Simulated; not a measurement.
# Br8Pa2, PBE: a self-consistent calculation at fixed positions

Program: an electronic-structure code (development build), plane waves with its own PAW datasets. The cell matches entry 1527192 of the Crystallography Open Database, at 1.037 times its volume per atom.

## Input

Lengths are in Å, energies in eV and positions fractional. Keys for the starting density, mixing and convergence are left out.

```yaml
crystal:
  lattice:
    - [-4.465181, 4.465181, 4.026456]
    - [4.465181, -4.465181, 4.026456]
    - [4.465181, 4.465181, -4.026456]
  atoms:
    - { symbol: Br, position: [0.361, 0.804, 0.557] }
    - { symbol: Br, position: [0.804, 0.747, 0.443] }
    - { symbol: Br, position: [0.747, 0.804, 0.943] }
    - { symbol: Br, position: [0.804, 0.361, 0.057] }
    - { symbol: Br, position: [0.639, 0.196, 0.443] }
    - { symbol: Br, position: [0.196, 0.639, 0.943] }
    - { symbol: Br, position: [0.253, 0.196, 0.057] }
    - { symbol: Br, position: [0.196, 0.253, 0.557] }
    - { symbol: Pa, position: [0.125, 0.875, 0.25] }
    - { symbol: Pa, position: [0.875, 0.125, 0.75] }
kpoints:
  mp_grid: { grid: [3, 3, 3], shift: [0.5, 0.5, 0.5] }
magnetization:
  spin_polarized: false
scf:
  occupations: { method: fermi_dirac }
  lower_state_search: "off"
hamiltonian:
  pseudopotentials: { kind: paw }
  xc: pbe
basis:
  ecutwfc: 420
```

## Result

- Free energy: -49575.3570 eV per cell, -4957.5357 eV per atom (its zero depends on the PAW datasets)
- Energy extrapolated to zero smearing: -49575.0539 eV per cell
- Valence electrons: 82
- k-points at the start of the run: 6
- Spin: not polarised

Electrons near each atom are the smooth valence density's integral over a sphere (radii in Å: Br 1.40, Pa 1.40). The spheres may overlap, only waves up to 11 Å⁻¹ are summed, and the values aren't ionic charges.

| Atom | Electrons |
|---|---|
| Br 1 | 6.12 |
| Br 2 | 6.12 |
| Br 3 | 6.12 |
| Br 4 | 6.12 |
| Br 5 | 6.12 |
| Br 6 | 6.12 |
| Br 7 | 6.12 |
| Br 8 | 6.12 |
| Pa 9 | 9.63 |
| Pa 10 | 9.63 |

Long-wave Fourier components of the smooth valence density, as its integral over the cell times exp(-iG·r), in electrons:

| h k l | d, Å | Re | Im |
|---|---|---|---|
| 0 1 0 | 5.981 | 13.6 | 0.00 |
| 0 1 -1 | 5.981 | -13.6 | 0.00 |
| 1 0 0 | 5.981 | 13.6 | 0.00 |
| 1 0 -1 | 5.981 | 13.6 | 0.00 |
| 1 -1 1 | 4.465 | -19.9 | 0.00 |
| 1 -1 -1 | 4.465 | 19.9 | 0.00 |
| 0 1 1 | 3.578 | -0.12 | 0.00 |
| 0 1 -2 | 3.578 | 0.12 | 0.00 |
| 1 0 1 | 3.578 | 0.12 | 0.00 |
| 1 0 -2 | 3.578 | 0.12 | 0.00 |
| 1 -2 0 | 3.578 | 0.12 | 0.00 |
| 1 -2 1 | 3.578 | 0.12 | 0.00 |
| 2 -1 0 | 3.578 | 0.12 | 0.00 |
| 2 -1 -1 | 3.578 | -0.12 | 0.00 |

This state isn't known to be the ground state.
